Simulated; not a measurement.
# Eu4Pd4Ge4, PBE: a self-consistent calculation at fixed positions

Program: an electronic-structure code (development build), plane waves with its own PAW datasets. The cell is strained, with displaced atoms. It was generated, and needn't be a real material.

## Input

Lengths are in Å, energies in eV and positions fractional. Keys for the starting density, mixing and convergence are left out.

```yaml
crystal:
  lattice:
    - [6.294374, 0.001714, -0.021622]
    - [0.001702, 6.001567, -0.016156]
    - [-2.540819, -0.01916, 6.877211]
  atoms:
    - { symbol: Eu, position: [0.329246, 0.179562, 0.107017] }
    - { symbol: Eu, position: [0.156244, 0.623633, 0.363946] }
    - { symbol: Eu, position: [0.65701, 0.885599, 0.900762] }
    - { symbol: Eu, position: [0.813608, 0.375778, 0.618017] }
    - { symbol: Pd, position: [0.917855, 0.082856, 0.292074] }
    - { symbol: Pd, position: [0.611564, 0.56853, 0.189455] }
    - { symbol: Pd, position: [0.075764, 0.871613, 0.678539] }
    - { symbol: Pd, position: [0.434028, 0.374339, 0.806264] }
    - { symbol: Ge, position: [0.313532, 0.110353, 0.560663] }
    - { symbol: Ge, position: [0.145995, 0.665377, 0.932804] }
    - { symbol: Ge, position: [0.692142, 0.825476, 0.4655] }
    - { symbol: Ge, position: [0.805845, 0.376697, 0.026533] }
kpoints:
  mp_grid: { grid: [3, 3, 3], shift: [0.0, 0.5, 0.0] }
magnetization:
  spin_polarized: false
scf:
  occupations: { method: fermi_dirac }
  lower_state_search: "off"
hamiltonian:
  pseudopotentials: { kind: paw }
  xc: pbe
basis:
  ecutwfc: 420
```

## Result

- Free energy: -80118.7184 eV per cell, -6676.5599 eV per atom (its zero depends on the PAW datasets)
- Energy extrapolated to zero smearing: -80117.0053 eV per cell
- Valence electrons: 196
- k-points at the start of the run: 14
- Spin: not polarised

Electrons near each atom are the smooth valence density's integral over a sphere (radii in Å: Eu 1.40, Pd 1.40, Ge 1.40). The spheres may overlap, only waves up to 11 Å⁻¹ are summed, and the values aren't ionic charges.

| Atom | Electrons |
|---|---|
| Eu 1 | 14.76 |
| Eu 2 | 14.74 |
| Eu 3 | 14.77 |
| Eu 4 | 14.75 |
| Pd 5 | 17.35 |
| Pd 6 | 17.51 |
| Pd 7 | 17.67 |
| Pd 8 | 17.53 |
| Ge 9 | 13.18 |
| Ge 10 | 13.23 |
| Ge 11 | 13.09 |
| Ge 12 | 13.38 |

Long-wave Fourier components of the smooth valence density, as its integral over the cell times exp(-iG·r), in electrons:

| h k l | d, Å | Re | Im |
|---|---|---|---|
| 0 0 1 | 6.868 | 3.28 | 2.50 |
| 0 1 0 | 6.002 | -4.29 | 0.56 |
| 1 0 0 | 5.897 | 2.67 | 7.08 |
| 1 0 -1 | 5.531 | -30.0 | 6.44 |
| 0 1 -1 | 4.531 | -17.9 | -11.3 |
| 0 1 1 | 4.507 | -19.6 | -3.99 |
| 1 -1 0 | 4.209 | 13.3 | -19.1 |
| 1 1 0 | 4.203 | 9.37 | 5.76 |
| 1 1 -1 | 4.074 | 16.6 | 5.26 |
| 1 -1 -1 | 4.061 | -24.5 | 8.26 |
| 1 0 1 | 3.857 | -5.81 | -1.16 |
| 1 0 -2 | 3.558 | -3.99 | 2.88 |
| 0 0 2 | 3.434 | 0.78 | -2.90 |
| 1 -1 1 | 3.250 | 17.5 | -8.91 |

This state isn't known to be the ground state.
